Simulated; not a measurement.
# Se2Yb2, PBE: a self-consistent calculation at fixed positions

Program: an electronic-structure code (development build), plane waves with its own PAW datasets. The cell is a known structure type with other elements put in, at an estimated volume. It was generated, and needn't be a real material.

## Input

Lengths are in Å, energies in eV and positions fractional. Keys for the starting density, mixing and convergence are left out.

```yaml
crystal:
  lattice:
    - [2.78316624, 5.56633248, 2.78316624]
    - [2.78316624, 0.0, 2.78316624]
    - [-2.78316624, 0.0, 2.78316624]
  atoms:
    - { symbol: Se, position: [0.0, 0.5, 0.5] }
    - { symbol: Se, position: [0.5, 0.5, 0.0] }
    - { symbol: Yb, position: [0.0, 0.0, 0.0] }
    - { symbol: Yb, position: [0.5, 0.0, 0.5] }
kpoints:
  mp_grid: { grid: [3, 6, 5], shift: [0.0, 0.0, 0.0] }
magnetization:
  spin_polarized: true
scf:
  occupations: { method: gaussian, width: 0.1395 }
hamiltonian:
  pseudopotentials: { kind: paw }
  xc: pbe
basis:
  ecutwfc: 420
```

## Result

- Free energy: -38535.5262 eV per cell, -9633.8816 eV per atom (its zero depends on the PAW datasets)
- Energy extrapolated to zero smearing: -38535.5156 eV per cell
- Valence electrons: 80
- k-points at the start of the run: 46 (the crystal's symmetry wasn't imposed)
- Spin: collinear, with every site's spin moment under 0.01 μB

Electrons near each atom are the smooth valence density's integral over a sphere (radii in Å: Se 1.40, Yb 1.40). The spheres may overlap, only waves up to 11 Å⁻¹ are summed, and the values aren't ionic charges.

| Atom | Electrons |
|---|---|
| Se 1 | 15.29 |
| Se 2 | 15.29 |
| Yb 3 | 22.19 |
| Yb 4 | 22.19 |

Long-wave Fourier components of the smooth valence density, as its integral over the cell times exp(-iG·r), in electrons:

| h k l | d, Å | Re | Im |
|---|---|---|---|
| 0 1 0 | 3.214 | 11.4 | 0.00 |
| 1 0 1 | 3.214 | 11.4 | 0.00 |
| 1 0 -1 | 3.214 | 11.4 | 0.00 |
| 2 1 0 | 3.214 | 11.4 | 0.00 |
| 1 1 1 | 2.783 | 52.2 | 0.00 |
| 1 1 -1 | 2.783 | 52.2 | 0.00 |
| 2 0 0 | 2.783 | 52.2 | 0.00 |
| 1 -1 -1 | 1.968 | 38.7 | 0.00 |
| 0 0 2 | 1.968 | 38.7 | 0.00 |
| 1 -1 1 | 1.968 | 38.7 | 0.00 |
| 3 1 1 | 1.968 | 38.7 | 0.00 |
| 2 2 0 | 1.968 | 38.7 | 0.00 |
| 3 1 -1 | 1.968 | 38.7 | 0.00 |
| 1 2 1 | 1.678 | 6.39 | 0.00 |

This state isn't known to be the ground state.
